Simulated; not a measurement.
# S4Pr2, r2SCAN: a self-consistent calculation at fixed positions

Program: an electronic-structure code (development build), plane waves with its own PAW datasets. The cell is a known structure type with other elements put in, then strained and with its atoms displaced. It was generated, and needn't be a real material.

## Input

Lengths are in Å, energies in eV and positions fractional. Keys for the starting density, mixing and convergence are left out.

```yaml
crystal:
  lattice:
    - [0.037242, 4.927679, 0.0277]
    - [5.006533, -2.42731, -0.070203]
    - [-0.323433, -2.513014, -8.199987]
  atoms:
    - { symbol: S, position: [0.277912, 0.798147, 0.477198] }
    - { symbol: S, position: [0.532495, 0.716898, 0.026968] }
    - { symbol: S, position: [0.715692, 0.211692, 0.515614] }
    - { symbol: S, position: [0.497038, 0.276036, 0.987146] }
    - { symbol: Pr, position: [0.905321, 0.741171, 0.752643] }
    - { symbol: Pr, position: [0.109757, 0.247491, 0.253581] }
kpoints:
  mp_grid: { grid: [4, 4, 3], shift: [0.5, 0.5, 0.0] }
magnetization:
  spin_polarized: false
scf:
  occupations: { method: fermi_dirac }
  lower_state_search: standard
hamiltonian:
  pseudopotentials: { kind: paw }
  xc: r2scan
basis:
  ecutwfc: 500
```

## Result

- Free energy: -17524.7681 eV per cell, -2920.7947 eV per atom (its zero depends on the PAW datasets)
- Energy extrapolated to zero smearing: -17524.3621 eV per cell
- Valence electrons: 50
- k-points at the start of the run: 24
- Spin: not polarised

Electrons near each atom are the smooth valence density's integral over a sphere (radii in Å: S 1.32, Pr 1.40). The spheres may overlap, only waves up to 11 Å⁻¹ are summed, and the values aren't ionic charges.

| Atom | Electrons |
|---|---|
| S 1 | 5.18 |
| S 2 | 5.15 |
| S 3 | 5.18 |
| S 4 | 5.16 |
| Pr 5 | 10.19 |
| Pr 6 | 10.20 |

Long-wave Fourier components of the smooth valence density, as its integral over the cell times exp(-iG·r), in electrons:

| h k l | d, Å | Re | Im |
|---|---|---|---|
| 0 0 1 | 8.189 | -0.01 | -0.74 |
| 0 1 0 | 5.023 | 0.42 | -0.13 |
| 0 1 -1 | 4.332 | 10.7 | 0.91 |
| 1 0 -1 | 4.317 | 3.92 | 0.13 |
| 1 0 0 | 4.270 | 3.29 | 0.11 |
| 1 -1 0 | 4.249 | 3.57 | -1.48 |
| 1 -1 -1 | 4.247 | -3.66 | 0.99 |
| 0 1 1 | 4.233 | -17.6 | -0.24 |
| 0 0 2 | 4.094 | -0.43 | 0.28 |
| 1 0 -2 | 3.486 | -20.0 | 0.20 |
| 1 -1 1 | 3.427 | 19.4 | -1.03 |
| 1 -1 -2 | 3.423 | -13.6 | 0.28 |
| 1 0 1 | 3.413 | -13.6 | 1.39 |
| 0 1 -2 | 3.215 | 0.57 | -0.48 |

This state isn't known to be the ground state.
